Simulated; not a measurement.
# BO, r2SCAN: a self-consistent calculation at fixed positions

Program: an electronic-structure code (development build), plane waves with its own PAW datasets. The system is an isolated atom, molecule or cluster in a periodic box.

## Input

Lengths are in Å, energies in eV and positions fractional. Keys for the starting density, mixing and convergence are left out.

```yaml
crystal:
  lattice:
    - [9.749687, 0.0, 0.0]
    - [0.0, 9.749687, 0.0]
    - [0.0, 0.0, 9.749687]
  atoms:
    - { symbol: B, position: [0.5, 0.5, 0.430664489], spin: 0.5 }
    - { symbol: O, position: [0.5, 0.5, 0.569335511], spin: 0.5 }
kpoints:
  mp_grid: { grid: [1, 1, 1], shift: [0.0, 0.0, 0.0] }
magnetization:
  spin_polarized: true
scf:
  occupations: { method: fermi_dirac }
hamiltonian:
  pseudopotentials: { kind: paw }
  xc: r2scan
basis:
  ecutwfc: 500
```

## Result

- Free energy: -721.5776 eV per cell, -360.7888 eV per atom (its zero depends on the PAW datasets)
- Energy extrapolated to zero smearing: -721.5776 eV per cell
- Valence electrons: 9
- k-points at the start of the run: 1
- Spin: collinear
- Total spin moment of the cell: about 1.0 μB

Electrons near each atom are the smooth valence density's integral over a sphere (radii in Å: B 1.15, O 0.95). The spheres may overlap, only waves up to 11 Å⁻¹ are summed, and the values aren't ionic charges. The spin moments are the program's own, from other spheres that don't overlap.

| Atom | Electrons | Spin moment, μB |
|---|---|---|
| B 1 | 3.07 | 0.20 |
| O 2 | 5.65 | -0.02 |

Long-wave Fourier components of the smooth valence density, as its integral over the cell times exp(-iG·r), in electrons:

| h k l | d, Å | Re | Im |
|---|---|---|---|
| 0 0 1 | 9.750 | -7.76 | 1.62 |
| 0 1 0 | 9.750 | -8.56 | 0.00 |
| 1 0 0 | 9.750 | -8.56 | 0.00 |
| 0 1 1 | 6.894 | 7.39 | -1.59 |
| 0 1 -1 | 6.894 | 7.39 | 1.59 |
| 1 0 1 | 6.894 | 7.39 | -1.59 |
| 1 0 -1 | 6.894 | 7.39 | 1.59 |
| 1 1 0 | 6.894 | 8.15 | 0.00 |
| 1 -1 0 | 6.894 | 8.15 | 0.00 |
| 1 1 1 | 5.629 | -7.04 | 1.57 |
| 1 1 -1 | 5.629 | -7.04 | -1.57 |
| 1 -1 1 | 5.629 | -7.04 | 1.57 |
| 1 -1 -1 | 5.629 | -7.04 | -1.57 |
| 0 0 2 | 4.875 | 4.81 | -2.88 |

This state isn't known to be the ground state.
